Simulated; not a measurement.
# Si3Sc, r2SCAN: a self-consistent calculation at fixed positions

Program: an electronic-structure code (development build), plane waves with its own PAW datasets. The cell is a known structure type with other elements put in, then strained and with its atoms displaced. It was generated, and needn't be a real material.

## Input

Lengths are in Å, energies in eV and positions fractional. Keys for the starting density, mixing and convergence are left out.

```yaml
crystal:
  lattice:
    - [3.984087, -0.006912, 0.0076]
    - [-0.006912, 4.026845, 0.02556]
    - [0.0076, 0.02556, 4.086393]
  atoms:
    - { symbol: Si, position: [0.977359, 0.483604, 0.500215] }
    - { symbol: Si, position: [0.517887, 0.995349, 0.481285] }
    - { symbol: Si, position: [0.505523, 0.503523, 0.002865] }
    - { symbol: Sc, position: [0.012518, 0.99071, 0.999488] }
kpoints:
  mp_grid: { grid: [5, 5, 5], shift: [0.0, 0.0, 0.5] }
magnetization:
  spin_polarized: false
scf:
  occupations: { method: fermi_dirac }
  lower_state_search: "off"
hamiltonian:
  pseudopotentials: { kind: paw }
  xc: r2scan
basis:
  ecutwfc: 500
```

## Result

- Free energy: -4058.2460 eV per cell, -1014.5615 eV per atom (its zero depends on the PAW datasets)
- Energy extrapolated to zero smearing: -4058.2208 eV per cell
- Valence electrons: 23
- k-points at the start of the run: 63
- Spin: not polarised

Electrons near each atom are the smooth valence density's integral over a sphere (radii in Å: Si 1.40, Sc 1.40). The spheres may overlap, only waves up to 11 Å⁻¹ are summed, and the values aren't ionic charges.

| Atom | Electrons |
|---|---|
| Si 1 | 3.28 |
| Si 2 | 3.28 |
| Si 3 | 3.28 |
| Sc 4 | 9.70 |

Long-wave Fourier components of the smooth valence density, as its integral over the cell times exp(-iG·r), in electrons:

| h k l | d, Å | Re | Im |
|---|---|---|---|
| 0 0 1 | 4.086 | 5.91 | -0.25 |
| 0 1 0 | 4.027 | 5.85 | 0.36 |
| 1 0 0 | 3.984 | 5.81 | -0.06 |
| 0 1 1 | 2.886 | 5.13 | 0.37 |
| 1 0 1 | 2.858 | 5.10 | -0.54 |
| 0 1 -1 | 2.850 | 5.07 | 0.53 |
| 1 0 -1 | 2.847 | 5.06 | -0.81 |
| 1 -1 0 | 2.837 | 5.03 | -0.74 |
| 1 1 0 | 2.827 | 5.09 | -0.32 |
| 1 1 1 | 2.338 | 5.85 | -0.02 |
| 1 -1 -1 | 2.337 | 5.80 | -0.75 |
| 1 -1 1 | 2.324 | 5.74 | -0.65 |
| 1 1 -1 | 2.312 | 5.68 | -0.11 |
| 0 0 2 | 2.043 | 4.25 | 0.03 |

This state isn't known to be the ground state.
